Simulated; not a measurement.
# Lu2ClP, a composed functional: a self-consistent calculation at fixed positions

Program: an electronic-structure code (development build), plane waves with its own PAW datasets. The cell is a known structure type with other elements put in, at an estimated volume, with no exact symmetry. It was generated, and needn't be a real material.

## Input

Lengths are in Å, energies in eV and positions fractional. Keys for the starting density, mixing and convergence are left out.

```yaml
crystal:
  lattice:
    - [3.95551057, 0.04834765, -0.02180044]
    - [-1.93588513, 3.52202274, 0.09006866]
    - [-2.00121214, 1.31477614, 7.02664199]
  atoms:
    - { symbol: Lu, position: [0.228676, 0.772634, 0.685712] }
    - { symbol: Lu, position: [0.771183, 0.236058, 0.307464] }
    - { symbol: Cl, position: [0.998015, 0.998608, 0.001198] }
    - { symbol: P, position: [0.504937, 0.495, 0.494989] }
kpoints:
  mp_grid: { grid: [3, 3, 2], shift: [0, 0, 0] }
magnetization:
  spin_polarized: false
scf:
  occupations: { method: methfessel_paxton, width: 0.1812 }
hamiltonian:
  pseudopotentials: { kind: paw }
  xc:
    exchange: pbe
    correlation: pbe
    exx: [{ coeff: 0.171, omega: 0.682 }, { coeff: 0.131 }]
basis:
  ecutwfc: 420
```

## Result

The hybrid ran on the mesh above. Its free energy and density were then corrected to a 5×5×3 mesh, by adding the change that a PBE run showed between the two meshes.

- Free energy: -31303.6673 eV per cell, -7825.9168 eV per atom (its zero depends on the PAW datasets)
- Valence electrons: 62
- k-points at the start of the run: 10
- Spin: not polarised

Electrons near each atom are the smooth valence density's integral over a sphere (radii in Å: Lu 1.40, Cl 1.28, P 1.39). The spheres may overlap, only waves up to 11 Å⁻¹ are summed, and the values aren't ionic charges.

| Atom | Electrons |
|---|---|
| Lu 1 | 22.87 |
| Lu 2 | 22.89 |
| Cl 3 | 6.20 |
| P 4 | 4.86 |

Long-wave Fourier components of the smooth valence density, as its integral over the cell times exp(-iG·r), in electrons:

| h k l | d, Å | Re | Im |
|---|---|---|---|
| 0 0 1 | 6.984 | -15.4 | -0.55 |
| 0 0 2 | 3.492 | -20.0 | -1.06 |
| 0 1 0 | 3.468 | 6.10 | -0.16 |
| 1 0 0 | 3.449 | 6.74 | 0.14 |
| 0 1 1 | 3.403 | -28.9 | 0.37 |
| 1 -1 -1 | 3.390 | 6.72 | 0.29 |
| 1 0 -1 | 3.299 | -28.8 | 0.67 |
| 1 -1 0 | 3.219 | -28.6 | -1.08 |
| 1 0 1 | 2.920 | 34.4 | 0.66 |
| 1 -1 -2 | 2.905 | 34.2 | -0.59 |
| 0 1 -1 | 2.875 | 34.2 | -1.38 |
| 0 1 2 | 2.767 | 21.5 | 0.14 |
| 1 0 -2 | 2.666 | 20.4 | -0.59 |
| 1 -1 1 | 2.608 | 20.1 | 0.95 |

This state isn't known to be the ground state.
